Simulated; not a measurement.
# Y4Eu4S8, PBE +U: a self-consistent calculation at fixed positions

Program: an electronic-structure code (development build), plane waves with its own PAW datasets. The cell is a known structure type with other elements put in, then strained and with its atoms displaced. It was generated, and needn't be a real material.

## Input

Lengths are in Å, energies in eV and positions fractional. Keys for the starting density, mixing and convergence are left out.

```yaml
crystal:
  lattice:
    - [7.489144, 0.087102, -0.140905]
    - [-1.992259, 1.242207, 7.269042]
    - [-3.820005, -6.688254, -0.073658]
  atoms:
    - { symbol: "Y", position: [0.478956, 0.485402, 0.230748] }
    - { symbol: "Y", position: [0.019409, 0.500591, 0.283275] }
    - { symbol: "Y", position: [0.497798, 0.517414, 0.740436] }
    - { symbol: "Y", position: [0.010604, 0.494118, 0.737951] }
    - { symbol: Eu, position: [0.023955, 0.010283, 0.003556], spin: 7.0 }
    - { symbol: Eu, position: [0.526932, 0.017091, 0.020104], spin: 7.0 }
    - { symbol: Eu, position: [0.994987, 0.00554, 0.491573], spin: 7.0 }
    - { symbol: Eu, position: [0.472251, 0.983347, 0.47819], spin: 7.0 }
    - { symbol: S, position: [0.22017, 0.706568, 0.124383] }
    - { symbol: S, position: [0.748307, 0.721462, 0.116025] }
    - { symbol: S, position: [0.239297, 0.692799, 0.594516] }
    - { symbol: S, position: [0.718604, 0.691976, 0.609921] }
    - { symbol: S, position: [0.7604, 0.308079, 0.383246] }
    - { symbol: S, position: [0.281108, 0.280101, 0.389705] }
    - { symbol: S, position: [0.784759, 0.312227, 0.900806] }
    - { symbol: S, position: [0.272867, 0.303152, 0.888208] }
kpoints:
  mp_grid: { grid: [3, 3, 3], shift: [0.0, 0.5, 0.5] }
magnetization:
  spin_polarized: true
scf:
  occupations: { method: gaussian, width: 0.0157 }
hamiltonian:
  pseudopotentials: { kind: paw }
  xc: pbe
  hubbard:
    sites: [{ species: Eu, l: f, u_eff: 5.39 }]
    projectors: all-electron-ortho-atomic
basis:
  ecutwfc: 420
```

## Result

- Free energy: -57704.6419 eV per cell, -3606.5401 eV per atom (its zero depends on the PAW datasets)
- Energy extrapolated to zero smearing: -57704.6411 eV per cell
- Valence electrons: 160
- k-points at the start of the run: 14
- Spin: collinear
- Total spin moment of the cell: about 29.5 μB

Electrons near each atom are the smooth valence density's integral over a sphere (radii in Å: Y 1.40, Eu 1.40, S 1.32). The spheres may overlap, only waves up to 11 Å⁻¹ are summed, and the values aren't ionic charges. The spin moments are the program's own, from other spheres that don't overlap.

| Atom | Electrons | Spin moment, μB |
|---|---|---|
| Y 1 | 9.13 | 0.01 |
| Y 2 | 9.28 | 0.01 |
| Y 3 | 9.17 | 0.00 |
| Y 4 | 9.08 | 0.01 |
| Eu 5 | 14.91 | 6.93 |
| Eu 6 | 14.89 | 6.95 |
| Eu 7 | 14.90 | 6.95 |
| Eu 8 | 14.93 | 6.90 |
| S 9 | 5.49 | -0.02 |
| S 10 | 5.44 | -0.02 |
| S 11 | 5.71 | -0.01 |
| S 12 | 5.50 | -0.01 |
| S 13 | 5.59 | -0.02 |
| S 14 | 5.52 | -0.02 |
| S 15 | 5.43 | -0.01 |
| S 16 | 5.59 | -0.01 |

Long-wave Fourier components of the smooth valence density, as its integral over the cell times exp(-iG·r), in electrons:

| h k l | d, Å | Re | Im |
|---|---|---|---|
| 0 1 0 | 7.201 | 9.87 | -1.51 |
| 0 0 1 | 6.519 | -2.37 | -6.08 |
| 1 0 -1 | 6.502 | 0.28 | 1.07 |
| 1 0 0 | 6.093 | 0.21 | -4.67 |
| 1 -1 0 | 5.676 | 0.28 | 1.73 |
| 0 1 -1 | 5.380 | 3.10 | 1.82 |
| 1 -1 -1 | 5.268 | 4.67 | -3.70 |
| 1 1 -1 | 4.478 | -2.68 | 3.14 |
| 0 1 1 | 4.424 | 1.38 | -8.88 |
| 1 1 0 | 4.035 | 0.04 | -0.79 |
| 1 0 -2 | 3.850 | 0.17 | -3.57 |
| 1 -1 1 | 3.699 | 0.43 | 2.48 |
| 1 -2 0 | 3.683 | 2.16 | -1.60 |
| 2 -1 -1 | 3.655 | 0.02 | -6.64 |

This state isn't known to be the ground state.
